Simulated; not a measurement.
# Ag6Sb2, PBE: a self-consistent calculation at fixed positions

Program: an electronic-structure code (development build), plane waves with its own PAW datasets. The cell is a known structure type with other elements put in, then strained and with its atoms displaced. It was generated, and needn't be a real material.

## Input

Lengths are in Å, energies in eV and positions fractional. Keys for the starting density, mixing and convergence are left out.

```yaml
crystal:
  lattice:
    - [6.111248, 0.027593, 0.040755]
    - [0.022101, 4.685343, 0.249676]
    - [0.035403, 0.270783, 5.334461]
  atoms:
    - { symbol: Ag, position: [0.033041, 0.257065, 0.681323] }
    - { symbol: Ag, position: [0.516748, 0.211171, 0.680832] }
    - { symbol: Ag, position: [0.485258, 0.754649, 0.349084] }
    - { symbol: Ag, position: [0.986851, 0.755408, 0.339202] }
    - { symbol: Ag, position: [0.238421, 0.750179, 0.828485] }
    - { symbol: Ag, position: [0.742931, 0.268004, 0.155681] }
    - { symbol: Sb, position: [0.22731, 0.263379, 0.193618] }
    - { symbol: Sb, position: [0.73122, 0.691091, 0.852917] }
kpoints:
  mp_grid: { grid: [3, 4, 4], shift: [0.0, 0.5, 0.5] }
magnetization:
  spin_polarized: false
scf:
  occupations: { method: gaussian, width: 0.0239 }
  lower_state_search: "off"
hamiltonian:
  pseudopotentials: { kind: paw }
  xc: pbe
basis:
  ecutwfc: 420
```

## Result

- Free energy: -58511.1922 eV per cell, -7313.8990 eV per atom (its zero depends on the PAW datasets)
- Energy extrapolated to zero smearing: -58511.1922 eV per cell
- Valence electrons: 144
- k-points at the start of the run: 24
- Spin: not polarised

Electrons near each atom are the smooth valence density's integral over a sphere (radii in Å: Ag 1.40, Sb 1.40). The spheres may overlap, only waves up to 11 Å⁻¹ are summed, and the values aren't ionic charges.

| Atom | Electrons |
|---|---|
| Ag 1 | 18.10 |
| Ag 2 | 18.09 |
| Ag 3 | 18.05 |
| Ag 4 | 18.08 |
| Ag 5 | 18.10 |
| Ag 6 | 18.21 |
| Sb 7 | 13.12 |
| Sb 8 | 13.21 |

Long-wave Fourier components of the smooth valence density, as its integral over the cell times exp(-iG·r), in electrons:

| h k l | d, Å | Re | Im |
|---|---|---|---|
| 1 0 0 | 6.111 | 0.54 | -1.83 |
| 0 0 1 | 5.312 | -3.50 | 1.71 |
| 0 1 0 | 4.667 | -2.85 | -0.16 |
| 1 0 1 | 4.034 | 8.94 | 3.16 |
| 1 0 -1 | 3.984 | -7.31 | 6.48 |
| 1 1 0 | 3.724 | 3.86 | -5.09 |
| 0 1 1 | 3.701 | 2.50 | -2.06 |
| 1 -1 0 | 3.694 | -11.1 | -2.92 |
| 0 1 -1 | 3.338 | -12.3 | -3.92 |
| 1 1 1 | 3.188 | 8.94 | -4.31 |
| 1 -1 -1 | 3.145 | -5.62 | 1.03 |
| 2 0 0 | 3.055 | 6.65 | -11.0 |
| 1 -1 1 | 2.932 | -1.88 | -7.01 |
| 1 1 -1 | 2.927 | 5.56 | -0.36 |

This state isn't known to be the ground state.
